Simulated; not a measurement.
# Pb2CoTeO6, r2SCAN: a self-consistent calculation at fixed positions

Program: an electronic-structure code (development build), plane waves with its own PAW datasets. The cell is disordered. It was generated, and needn't be a real material.

## Input

Lengths are in Å, energies in eV and positions fractional. Keys for the starting density, mixing and convergence are left out.

```yaml
crystal:
  lattice:
    - [5.109771, 0.283624, -0.09516]
    - [0.079674, 4.799479, 0.048348]
    - [0.125746, 0.058501, 5.406667]
  atoms:
    - { symbol: Pb, position: [0.234554, 0.946208, 0.304409] }
    - { symbol: Pb, position: [0.957024, 0.08549, 0.776485] }
    - { symbol: Co, position: [0.555151, 0.326119, 0.071573] }
    - { symbol: Te, position: [0.468435, 0.823609, 0.818938] }
    - { symbol: O, position: [0.00206, 0.580892, 0.11859] }
    - { symbol: O, position: [0.932584, 0.343748, 0.386606] }
    - { symbol: O, position: [0.618479, 0.171315, 0.468569] }
    - { symbol: O, position: [0.418835, 0.512826, 0.486686] }
    - { symbol: O, position: [0.816903, 0.651162, 0.569878] }
    - { symbol: O, position: [0.677042, 0.72733, 0.250844] }
kpoints:
  mp_grid: { grid: [4, 4, 4], shift: [0.0, 0.5, 0.5] }
magnetization:
  spin_polarized: false
scf:
  occupations: { method: methfessel_paxton, width: 0.1495 }
  lower_state_search: "off"
hamiltonian:
  pseudopotentials: { kind: paw }
  xc: r2scan
basis:
  ecutwfc: 500
```

## Result

- Free energy: -39354.2148 eV per cell, -3935.4215 eV per atom (its zero depends on the PAW datasets)
- Energy extrapolated to zero smearing: -39354.2135 eV per cell
- Valence electrons: 97
- k-points at the start of the run: 32
- Spin: not polarised

Electrons near each atom are the smooth valence density's integral over a sphere (radii in Å: Pb 1.40, Co 1.39, Te 1.40, O 0.95). The spheres may overlap, only waves up to 11 Å⁻¹ are summed, and the values aren't ionic charges.

| Atom | Electrons |
|---|---|
| Pb 1 | 12.03 |
| Pb 2 | 12.05 |
| Co 3 | 16.19 |
| Te 4 | 14.10 |
| O 5 | 5.37 |
| O 6 | 5.40 |
| O 7 | 5.44 |
| O 8 | 5.42 |
| O 9 | 5.42 |
| O 10 | 5.39 |

Long-wave Fourier components of the smooth valence density, as its integral over the cell times exp(-iG·r), in electrons:

| h k l | d, Å | Re | Im |
|---|---|---|---|
| 0 0 1 | 5.407 | 1.54 | -6.09 |
| 1 0 0 | 5.105 | -13.8 | 7.52 |
| 0 1 0 | 4.787 | 3.44 | -0.40 |
| 1 0 1 | 3.719 | -11.5 | 1.79 |
| 1 0 -1 | 3.705 | -6.14 | -1.19 |
| 1 1 0 | 3.624 | 11.3 | -10.6 |
| 0 1 1 | 3.622 | -6.61 | 6.96 |
| 0 1 -1 | 3.547 | 4.37 | -14.2 |
| 1 -1 0 | 3.373 | -2.58 | -8.34 |
| 1 1 1 | 3.037 | 9.14 | 7.69 |
| 1 1 -1 | 2.985 | -0.95 | 3.29 |
| 1 -1 -1 | 2.878 | 19.1 | -8.71 |
| 1 -1 1 | 2.846 | -21.2 | -2.83 |
| 0 0 2 | 2.704 | -2.28 | 2.62 |

This state isn't known to be the ground state.
